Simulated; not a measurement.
# Si4F2, PBE: a self-consistent calculation at fixed positions

Program: an electronic-structure code (development build), plane waves with its own PAW datasets. The cell is a known structure type with other elements put in, at an estimated volume. It was generated, and needn't be a real material.

## Input

Lengths are in Å, energies in eV and positions fractional. Keys for the starting density, mixing and convergence are left out.

```yaml
crystal:
  lattice:
    - [3.576622, 0.0, 0.0]
    - [1.788311, -7.095556, 0.0]
    - [0.0, 0.0, -3.528549]
  atoms:
    - { symbol: Si, position: [0.75, 0.5, 0.75] }
    - { symbol: Si, position: [0.25, 0.5, 0.25] }
    - { symbol: F, position: [0.104, 0.792, 0.75] }
    - { symbol: F, position: [0.896, 0.208, 0.25] }
    - { symbol: Si, position: [0.439, 0.122, 0.75] }
    - { symbol: Si, position: [0.561, 0.878, 0.25] }
kpoints:
  mp_grid: { grid: [5, 3, 5], shift: [0.0, 0.0, 0.0] }
magnetization:
  spin_polarized: false
scf:
  occupations: { method: methfessel_paxton, width: 0.029 }
  lower_state_search: "off"
hamiltonian:
  pseudopotentials: { kind: paw }
  xc: pbe
basis:
  ecutwfc: 420
```

## Result

- Free energy: -4154.5849 eV per cell, -692.4308 eV per atom (its zero depends on the PAW datasets)
- Energy extrapolated to zero smearing: -4154.5849 eV per cell
- Valence electrons: 30
- k-points at the start of the run: 24
- Spin: not polarised

Electrons near each atom are the smooth valence density's integral over a sphere (radii in Å: Si 1.40, F 0.96). The spheres may overlap, only waves up to 11 Å⁻¹ are summed, and the values aren't ionic charges.

| Atom | Electrons |
|---|---|
| Si 1 | 3.16 |
| Si 2 | 3.16 |
| F 3 | 6.61 |
| F 4 | 6.61 |
| Si 5 | 2.92 |
| Si 6 | 2.92 |

Long-wave Fourier components of the smooth valence density, as its integral over the cell times exp(-iG·r), in electrons:

| h k l | d, Å | Re | Im |
|---|---|---|---|
| 0 1 0 | 7.096 | 1.68 | 0.00 |
| 0 2 0 | 3.548 | -6.78 | 0.00 |
| 1 0 0 | 3.468 | 6.43 | 0.00 |
| 1 1 0 | 3.468 | 6.44 | 0.00 |
| 0 1 1 | 3.159 | -9.23 | 0.00 |
| 0 1 -1 | 3.159 | 9.23 | 0.00 |
| 1 2 0 | 2.853 | -4.78 | 0.00 |
| 1 -1 0 | 2.853 | -4.78 | 0.00 |
| 0 2 1 | 2.502 | -4.19 | 0.00 |
| 0 2 -1 | 2.502 | 4.19 | 0.00 |
| 1 0 1 | 2.473 | 5.51 | 0.00 |
| 1 0 -1 | 2.473 | -5.51 | 0.00 |
| 1 1 1 | 2.473 | -5.51 | 0.00 |
| 1 1 -1 | 2.473 | 5.51 | 0.00 |

This state isn't known to be the ground state.
